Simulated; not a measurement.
# TiTmFe4O8, PBE: a self-consistent calculation at fixed positions

Program: an electronic-structure code (development build), plane waves with its own PAW datasets. The cell is a known structure type with other elements put in, then strained and with its atoms displaced. It was generated, and needn't be a real material.

## Input

Lengths are in Å, energies in eV and positions fractional. Keys for the starting density, mixing and convergence are left out.

```yaml
crystal:
  lattice:
    - [5.028296, -0.058846, -0.103264]
    - [-2.56511, 4.3148, 0.038844]
    - [-0.147114, -0.021037, 6.97801]
  atoms:
    - { symbol: Ti, position: [0.001658, 0.997947, 0.004723] }
    - { symbol: Tm, position: [0.012671, 0.014391, 0.500179] }
    - { symbol: Fe, position: [0.334909, 0.65851, 0.23375] }
    - { symbol: Fe, position: [0.332317, 0.663123, 0.764797] }
    - { symbol: Fe, position: [0.668139, 0.33795, 0.763815] }
    - { symbol: Fe, position: [0.669035, 0.340304, 0.237881] }
    - { symbol: O, position: [0.330918, 0.665441, 0.99975] }
    - { symbol: O, position: [0.666138, 0.333783, 0.998709] }
    - { symbol: O, position: [0.33631, 0.998761, 0.308293] }
    - { symbol: O, position: [0.008467, 0.33459, 0.304651] }
    - { symbol: O, position: [0.66503, 0.67204, 0.310167] }
    - { symbol: O, position: [0.000117, 0.668993, 0.691293] }
    - { symbol: O, position: [0.67138, 0.008622, 0.689725] }
    - { symbol: O, position: [0.332647, 0.32454, 0.688778] }
kpoints:
  mp_grid: { grid: [4, 4, 3], shift: [0.0, 0.5, 0.0] }
magnetization:
  spin_polarized: false
scf:
  occupations: { method: fermi_dirac }
  lower_state_search: "off"
hamiltonian:
  pseudopotentials: { kind: paw }
  xc: pbe
basis:
  ecutwfc: 420
```

## Result

- Free energy: -37866.8593 eV per cell, -2704.7757 eV per atom (its zero depends on the PAW datasets)
- Energy extrapolated to zero smearing: -37866.5060 eV per cell
- Valence electrons: 147
- k-points at the start of the run: 24
- Spin: not polarised

Electrons near each atom are the smooth valence density's integral over a sphere (radii in Å: Ti 1.40, Tm 1.40, Fe 1.40, O 0.95). The spheres may overlap, only waves up to 11 Å⁻¹ are summed, and the values aren't ionic charges.

| Atom | Electrons |
|---|---|
| Ti 1 | 10.35 |
| Tm 2 | 21.55 |
| Fe 3 | 18.55 |
| Fe 4 | 18.06 |
| Fe 5 | 18.43 |
| Fe 6 | 18.07 |
| O 7 | 5.92 |
| O 8 | 5.88 |
| O 9 | 5.82 |
| O 10 | 5.89 |
| O 11 | 5.89 |
| O 12 | 5.87 |
| O 13 | 5.81 |
| O 14 | 5.89 |

Long-wave Fourier components of the smooth valence density, as its integral over the cell times exp(-iG·r), in electrons:

| h k l | d, Å | Re | Im |
|---|---|---|---|
| 0 0 1 | 6.973 | -6.15 | -0.32 |
| 1 -1 0 | 4.380 | -2.60 | 0.16 |
| 1 0 0 | 4.290 | -3.86 | -1.64 |
| 0 1 0 | 4.284 | -5.46 | -1.83 |
| 1 -1 -1 | 3.765 | -17.5 | 0.96 |
| 1 0 -1 | 3.719 | -16.0 | 0.88 |
| 0 1 -1 | 3.662 | -17.0 | 1.63 |
| 1 -1 1 | 3.655 | -15.5 | -0.96 |
| 0 1 1 | 3.640 | -16.4 | 2.39 |
| 1 0 1 | 3.592 | -16.2 | 1.04 |
| 0 0 2 | 3.487 | -34.9 | -0.72 |
| 1 -1 -2 | 2.773 | 37.8 | 0.32 |
| 1 0 -2 | 2.759 | 38.8 | -0.66 |
| 0 1 -2 | 2.713 | 39.7 | -0.43 |

This state isn't known to be the ground state.
